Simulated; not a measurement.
# As4S7Li4, r2SCAN: a self-consistent calculation at fixed positions

Program: an electronic-structure code (development build), plane waves with its own PAW datasets. The cell is a crystal's, with a point defect. It was generated, and needn't be a real material.

## Input

Lengths are in Å, energies in eV and positions fractional. Keys for the starting density, mixing and convergence are left out.

```yaml
crystal:
  lattice:
    - [3.830631, 2.855501, 5.140369]
    - [5.933838, -2.715031, -0.073045]
    - [2.078065, 5.233847, -4.85882]
  atoms:
    - { symbol: As, position: [0.439532, 0.113923, 0.11146] }
    - { symbol: As, position: [0.956408, 0.617876, 0.632774] }
    - { symbol: As, position: [0.414224, 0.155508, 0.570622] }
    - { symbol: As, position: [0.937809, 0.642997, 0.080424] }
    - { symbol: S, position: [0.131345, 0.367123, 0.411382] }
    - { symbol: S, position: [0.643374, 0.861957, 0.888922] }
    - { symbol: S, position: [0.080955, 0.391029, 0.851966] }
    - { symbol: S, position: [0.593569, 0.886976, 0.354162] }
    - { symbol: S, position: [0.116797, 0.853878, 0.64176] }
    - { symbol: S, position: [0.655667, 0.325258, 0.151836] }
    - { symbol: S, position: [0.11221, 0.886808, 0.126431] }
    - { symbol: Li, position: [0.370512, 0.630412, 0.372749] }
    - { symbol: Li, position: [0.870102, 0.137471, 0.876986] }
    - { symbol: Li, position: [0.370887, 0.61241, 0.874524] }
    - { symbol: Li, position: [0.88608, 0.130814, 0.369396] }
kpoints:
  mp_grid: { grid: [3, 3, 3], shift: [0.0, 0.0, 0.0] }
magnetization:
  spin_polarized: false
scf:
  occupations: { method: gaussian, width: 0.0509 }
  lower_state_search: "off"
hamiltonian:
  pseudopotentials: { kind: paw }
  xc: r2scan
basis:
  ecutwfc: 500
```

## Result

- Free energy: -26627.7478 eV per cell, -1775.1832 eV per atom (its zero depends on the PAW datasets)
- Energy extrapolated to zero smearing: -26627.7478 eV per cell
- Valence electrons: 114
- k-points at the start of the run: 14
- Spin: not polarised

Electrons near each atom are the smooth valence density's integral over a sphere (radii in Å: As 1.40, S 1.32, Li 1.40). The spheres may overlap, only waves up to 11 Å⁻¹ are summed, and the values aren't ionic charges.

| Atom | Electrons |
|---|---|
| As 1 | 13.86 |
| As 2 | 14.25 |
| As 3 | 13.91 |
| As 4 | 13.90 |
| S 5 | 5.35 |
| S 6 | 5.22 |
| S 7 | 5.44 |
| S 8 | 5.27 |
| S 9 | 5.38 |
| S 10 | 5.30 |
| S 11 | 5.30 |
| Li 12 | 2.44 |
| Li 13 | 2.54 |
| Li 14 | 2.38 |
| Li 15 | 2.64 |

Long-wave Fourier components of the smooth valence density, as the integral over the cell of the density times exp(-iG·r), in electrons:

| h k l | d, Å | Re | Im |
|---|---|---|---|
| 0 0 1 | 7.430 | 3.86 | -2.93 |
| 1 0 0 | 6.648 | 6.80 | -5.23 |
| 0 1 0 | 6.184 | 3.61 | 2.32 |
| 1 1 0 | 5.480 | -41.6 | 21.9 |
| 1 0 -1 | 5.034 | -1.00 | -1.77 |
| 1 0 1 | 4.879 | 4.21 | 19.8 |
| 0 1 -1 | 4.800 | 5.72 | 12.0 |
| 0 1 1 | 4.708 | -5.18 | -1.50 |
| 1 1 -1 | 4.504 | 3.79 | 4.10 |
| 1 1 1 | 4.322 | 1.33 | -4.23 |
| 1 -1 0 | 3.945 | -18.2 | -30.9 |
| 0 0 2 | 3.715 | 12.0 | -29.5 |
| 1 -1 -1 | 3.493 | -0.53 | -3.37 |
| 1 -1 1 | 3.476 | -4.25 | -1.65 |

This state isn't known to be the ground state.
